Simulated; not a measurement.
# Cd6B2Cl6, PBE: a self-consistent calculation at fixed positions

Program: an electronic-structure code (development build), plane waves with its own PAW datasets. The cell is a known structure type with other elements put in, then strained and with its atoms displaced. It was generated, and needn't be a real material.

## Input

Lengths are in Å, energies in eV and positions fractional. Keys for the starting density, mixing and convergence are left out.

```yaml
crystal:
  lattice:
    - [3.584045, 6.550251, -0.116777]
    - [-3.650981, 6.588897, -0.178008]
    - [0.05722, -0.159045, 7.132513]
  atoms:
    - { symbol: Cd, position: [0.019538, 0.988039, 0.492571] }
    - { symbol: Cd, position: [0.507695, 0.491313, 0.007548] }
    - { symbol: Cd, position: [0.995607, 0.489029, 0.008075] }
    - { symbol: Cd, position: [0.471058, 0.031464, 0.025952] }
    - { symbol: Cd, position: [0.290765, 0.328851, 0.49371] }
    - { symbol: Cd, position: [0.671345, 0.667304, 0.504261] }
    - { symbol: B, position: [0.354613, 0.329895, 0.841207] }
    - { symbol: B, position: [0.65268, 0.687169, 0.163561] }
    - { symbol: Cl, position: [0.184789, 0.167841, 0.358046] }
    - { symbol: Cl, position: [0.656745, 0.180645, 0.34428] }
    - { symbol: Cl, position: [0.15196, 0.690704, 0.350146] }
    - { symbol: Cl, position: [0.841589, 0.840639, 0.642369] }
    - { symbol: Cl, position: [0.319462, 0.818639, 0.641898] }
    - { symbol: Cl, position: [0.821729, 0.357097, 0.662217] }
kpoints:
  mp_grid: { grid: [3, 3, 3], shift: [0.0, 0.0, 0.5] }
magnetization:
  spin_polarized: false
scf:
  occupations: { method: fermi_dirac }
  lower_state_search: "off"
hamiltonian:
  pseudopotentials: { kind: paw }
  xc: pbe
basis:
  ecutwfc: 420
```

## Result

- Free energy: -56312.1496 eV per cell, -4022.2964 eV per atom (its zero depends on the PAW datasets)
- Energy extrapolated to zero smearing: -56312.0418 eV per cell
- Valence electrons: 168
- k-points at the start of the run: 14
- Spin: not polarised

Electrons near each atom are the smooth valence density's integral over a sphere (radii in Å: Cd 1.40, B 1.15, Cl 1.28). The spheres may overlap, only waves up to 11 Å⁻¹ are summed, and the values aren't ionic charges.

| Atom | Electrons |
|---|---|
| Cd 1 | 19.33 |
| Cd 2 | 18.66 |
| Cd 3 | 18.61 |
| Cd 4 | 18.67 |
| Cd 5 | 19.17 |
| Cd 6 | 18.87 |
| B 7 | 2.30 |
| B 8 | 2.30 |
| Cl 9 | 6.68 |
| Cl 10 | 6.26 |
| Cl 11 | 6.47 |
| Cl 12 | 6.31 |
| Cl 13 | 6.44 |
| Cl 14 | 6.31 |

Long-wave Fourier components of the smooth valence density, as its integral over the cell times exp(-iG·r), in electrons:

| h k l | d, Å | Re | Im |
|---|---|---|---|
| 0 0 1 | 7.126 | -19.5 | -5.92 |
| 1 1 0 | 6.564 | -18.2 | -4.12 |
| 0 1 0 | 6.362 | -14.7 | -3.67 |
| 1 0 0 | 6.310 | -10.1 | -5.91 |
| 1 1 -1 | 4.939 | -21.8 | -1.26 |
| 0 1 -1 | 4.833 | -16.4 | -4.31 |
| 1 0 -1 | 4.741 | -19.1 | 0.05 |
| 1 1 1 | 4.724 | -11.4 | 5.18 |
| 1 0 1 | 4.707 | -30.9 | 5.15 |
| 0 1 1 | 4.664 | -27.1 | -10.3 |
| 1 2 0 | 3.761 | 24.2 | 13.0 |
| 2 1 0 | 3.728 | 22.3 | 6.01 |
| 1 -1 0 | 3.617 | 24.9 | -9.32 |
| 0 0 2 | 3.563 | 78.8 | -5.86 |

This state isn't known to be the ground state.
